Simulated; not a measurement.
# Si2Cu2Lu2, PBE0: a self-consistent calculation at fixed positions

Program: an electronic-structure code (development build), plane waves with its own PAW datasets. The cell matches entry 1542222 of the Crystallography Open Database, at 1.000 times its volume per atom.

## Input

Lengths are in Å, energies in eV and positions fractional. Keys for the starting density, mixing and convergence are left out.

```yaml
crystal:
  lattice:
    - [2.064772, 3.576284, 0.0]
    - [-2.064772, 3.576284, 0.0]
    - [0.0, 0.0, 7.039221]
  atoms:
    - { symbol: Si, position: [0.3333, 0.3334, 0.75], spin: 0.0 }
    - { symbol: Si, position: [0.6666, 0.6667, 0.25], spin: 0.0 }
    - { symbol: Cu, position: [0.3333, 0.3334, 0.25], spin: 1.0 }
    - { symbol: Cu, position: [0.6666, 0.6667, 0.75], spin: -1.0 }
    - { symbol: Lu, position: [0.0, 0.0, 0.0], spin: 0.0 }
    - { symbol: Lu, position: [0.0, 0.0, 0.5], spin: 0.0 }
kpoints:
  mp_grid: { grid: [3, 3, 2], shift: [0, 0, 0] }
magnetization:
  spin_polarized: true
scf:
  occupations: { method: fermi_dirac }
hamiltonian:
  pseudopotentials: { kind: paw }
  xc: pbe0
basis:
  ecutwfc: 420
```

## Result

The hybrid ran on the mesh above. Its free energy and density were then corrected to a 5×5×3 mesh, by adding the change that a PBE run showed between the two meshes.

- Free energy: -43985.3339 eV per cell, -7330.8890 eV per atom (its zero depends on the PAW datasets)
- Valence electrons: 96
- k-points at the start of the run: 10
- Spin: collinear
- Total spin moment of the cell: about -0.4 μB

Electrons near each atom are the smooth valence density's integral over a sphere (radii in Å: Si 1.40, Cu 1.40, Lu 1.40). The spheres may overlap, only waves up to 11 Å⁻¹ are summed, and the values aren't ionic charges. The spin moments are the program's own, from other spheres that don't overlap.

| Atom | Electrons | Spin moment, μB |
|---|---|---|
| Si 1 | 3.57 | 0.00 |
| Si 2 | 3.57 | 0.00 |
| Cu 3 | 18.89 | -0.03 |
| Cu 4 | 18.89 | -0.03 |
| Lu 5 | 22.87 | -0.05 |
| Lu 6 | 22.87 | -0.05 |

Long-wave Fourier components of the smooth valence density, as its integral over the cell times exp(-iG·r), in electrons:

| h k l | d, Å | Re | Im |
|---|---|---|---|
| 1 0 0 | 3.576 | 20.2 | -0.01 |
| 0 1 0 | 3.576 | 20.2 | 0.01 |
| 1 1 0 | 3.576 | 20.2 | 0.00 |
| 0 0 2 | 3.520 | 2.91 | 0.00 |
| 1 0 1 | 3.188 | -23.7 | -0.01 |
| 1 0 -1 | 3.188 | 23.7 | 0.01 |
| 0 1 1 | 3.188 | -23.7 | 0.01 |
| 0 1 -1 | 3.188 | 23.7 | -0.01 |
| 1 1 1 | 3.188 | 23.7 | 0.00 |
| 1 1 -1 | 3.188 | -23.7 | 0.00 |
| 0 1 2 | 2.509 | 44.3 | 0.00 |
| 0 1 -2 | 2.509 | 44.3 | 0.00 |
| 1 0 2 | 2.509 | 44.3 | 0.00 |
| 1 0 -2 | 2.509 | 44.3 | 0.00 |

This state isn't known to be the ground state.
